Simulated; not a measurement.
# Ba3Tl2O8, a composed functional: a self-consistent calculation at fixed positions

Program: an electronic-structure code (development build), plane waves with its own PAW datasets. The cell is a known structure type with other elements put in, at an estimated volume. It was generated, and needn't be a real material.

## Input

Lengths are in Å, energies in eV and positions fractional. Keys for the starting density, mixing and convergence are left out.

```yaml
crystal:
  lattice:
    - [3.001094, 5.198045, 0.0]
    - [-3.001094, 5.198045, 0.0]
    - [0.0, -3.46536, 7.341762]
  atoms:
    - { symbol: Ba, position: [0.0, 0.0, 0.0] }
    - { symbol: Ba, position: [0.20584, 0.20584, 0.61752] }
    - { symbol: Ba, position: [0.79416, 0.79416, 0.38248] }
    - { symbol: Tl, position: [0.4069, 0.40691, 0.22071] }
    - { symbol: Tl, position: [0.5931, 0.59309, 0.77929] }
    - { symbol: O, position: [0.2747, 0.7536, 0.303] }
    - { symbol: O, position: [0.2747, 0.2747, 0.303] }
    - { symbol: O, position: [0.7536, 0.2747, 0.303] }
    - { symbol: O, position: [0.7253, 0.2464, 0.697] }
    - { symbol: O, position: [0.2464, 0.7253, 0.697] }
    - { symbol: O, position: [0.7253, 0.7253, 0.697] }
    - { symbol: O, position: [0.32693, 0.32694, 0.9808] }
    - { symbol: O, position: [0.67307, 0.67306, 0.0192] }
kpoints:
  mp_grid: { grid: [4, 4, 3], shift: [0.0, 0.0, 0.0] }
magnetization:
  spin_polarized: false
scf:
  occupations: { method: cold, width: 0.0231 }
  lower_state_search: "off"
hamiltonian:
  pseudopotentials: { kind: paw }
  xc: { exchange: { rpw86: 0.25, slater: 0.75 }, correlation: pbe }
basis:
  ecutwfc: 420
```

## Result

- Free energy: -44118.0607 eV per cell, -3393.6970 eV per atom (its zero depends on the PAW datasets)
- Energy extrapolated to zero smearing: -44118.0602 eV per cell
- Valence electrons: 104
- k-points at the start of the run: 17
- Spin: not polarised

Electrons near each atom are the smooth valence density's integral over a sphere (radii in Å: Ba 1.40, Tl 1.40, O 0.95). The spheres may overlap, only waves up to 11 Å⁻¹ are summed, and the values aren't ionic charges.

| Atom | Electrons |
|---|---|
| Ba 1 | 7.29 |
| Ba 2 | 7.30 |
| Ba 3 | 7.30 |
| Tl 4 | 13.60 |
| Tl 5 | 13.60 |
| O 6 | 5.69 |
| O 7 | 5.69 |
| O 8 | 5.69 |
| O 9 | 5.69 |
| O 10 | 5.69 |
| O 11 | 5.69 |
| O 12 | 5.69 |
| O 13 | 5.69 |

Long-wave Fourier components of the smooth valence density, as its integral over the cell times exp(-iG·r), in electrons:

| h k l | d, Å | Re | Im |
|---|---|---|---|
| 0 0 1 | 7.342 | 0.43 | 0.00 |
| 0 1 0 | 5.059 | -14.8 | 0.00 |
| 1 0 0 | 5.059 | -14.8 | 0.00 |
| 1 1 -1 | 5.059 | -14.8 | 0.00 |
| 0 1 -1 | 4.701 | 8.04 | 0.00 |
| 1 0 -1 | 4.701 | 8.04 | 0.00 |
| 1 1 0 | 4.701 | 8.04 | 0.00 |
| 0 1 1 | 3.780 | -14.4 | 0.00 |
| 1 0 1 | 3.780 | -14.4 | 0.00 |
| 1 1 -2 | 3.780 | -14.4 | 0.00 |
| 0 0 2 | 3.671 | -23.5 | 0.00 |
| 0 1 -2 | 3.361 | 16.8 | 0.00 |
| 1 1 1 | 3.361 | 16.8 | 0.00 |
| 1 0 -2 | 3.361 | 16.8 | 0.00 |

This state isn't known to be the ground state.
